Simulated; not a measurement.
# Mo2O8Tl2, r2SCAN: a self-consistent calculation at fixed positions

Program: an electronic-structure code (development build), plane waves with its own PAW datasets. The cell is a known structure type with other elements put in, at an estimated volume. It was generated, and needn't be a real material.

## Input

Lengths are in Å, energies in eV and positions fractional. Keys for the starting density, mixing and convergence are left out.

```yaml
crystal:
  lattice:
    - [0.0, 5.38289227, 0.0]
    - [5.38289227, 0.0, 0.0]
    - [2.69144564, 2.69144564, -5.93096759]
  atoms:
    - { symbol: Mo, position: [0.375, 0.125, 0.75] }
    - { symbol: Mo, position: [0.625, 0.875, 0.25] }
    - { symbol: O, position: [0.79, 0.61, 0.222] }
    - { symbol: O, position: [0.11, 0.988, 0.722] }
    - { symbol: O, position: [0.488, 0.168, 0.222] }
    - { symbol: O, position: [0.668, 0.29, 0.722] }
    - { symbol: O, position: [0.21, 0.39, 0.778] }
    - { symbol: O, position: [0.89, 0.012, 0.278] }
    - { symbol: O, position: [0.512, 0.832, 0.778] }
    - { symbol: O, position: [0.332, 0.71, 0.278] }
    - { symbol: Tl, position: [0.875, 0.625, 0.75] }
    - { symbol: Tl, position: [0.125, 0.375, 0.25] }
kpoints:
  mp_grid: { grid: [4, 4, 3], shift: [0.5, 0.5, 0.0] }
magnetization:
  spin_polarized: false
scf:
  occupations: { method: fermi_dirac }
  lower_state_search: "off"
hamiltonian:
  pseudopotentials: { kind: paw }
  xc: r2scan
basis:
  ecutwfc: 500
```

## Result

- Free energy: -37389.0223 eV per cell, -3115.7519 eV per atom (its zero depends on the PAW datasets)
- Energy extrapolated to zero smearing: -37388.9374 eV per cell
- Valence electrons: 102
- k-points at the start of the run: 24
- Spin: not polarised

Electrons near each atom are the smooth valence density's integral over a sphere (radii in Å: Mo 1.40, O 0.95, Tl 1.40). The spheres may overlap, only waves up to 11 Å⁻¹ are summed, and the values aren't ionic charges.

| Atom | Electrons |
|---|---|
| Mo 1 | 15.07 |
| Mo 2 | 15.07 |
| O 3 | 5.83 |
| O 4 | 5.83 |
| O 5 | 5.83 |
| O 6 | 5.83 |
| O 7 | 5.83 |
| O 8 | 5.83 |
| O 9 | 5.83 |
| O 10 | 5.83 |
| Tl 11 | 11.19 |
| Tl 12 | 11.19 |

Long-wave Fourier components of the smooth valence density, as its integral over the cell times exp(-iG·r), in electrons:

| h k l | d, Å | Re | Im |
|---|---|---|---|
| 0 1 0 | 4.902 | 6.25 | 0.00 |
| 0 1 1 | 4.902 | 6.25 | 0.00 |
| 1 0 0 | 4.902 | -6.25 | 0.00 |
| 1 0 1 | 4.902 | 6.25 | 0.00 |
| 1 -1 1 | 3.203 | 26.6 | 0.00 |
| 1 -1 -1 | 3.203 | -26.6 | 0.00 |
| 1 1 0 | 3.203 | -26.6 | 0.00 |
| 1 1 2 | 3.203 | 26.6 | 0.00 |
| 0 1 2 | 3.187 | -8.76 | 0.00 |
| 0 1 -1 | 3.187 | -8.76 | 0.00 |
| 1 0 2 | 3.187 | 8.76 | 0.00 |
| 1 0 -1 | 3.187 | -8.76 | 0.00 |
| 0 0 2 | 2.966 | -62.5 | 0.00 |
| 0 2 1 | 2.691 | 4.63 | 0.00 |

This state isn't known to be the ground state.
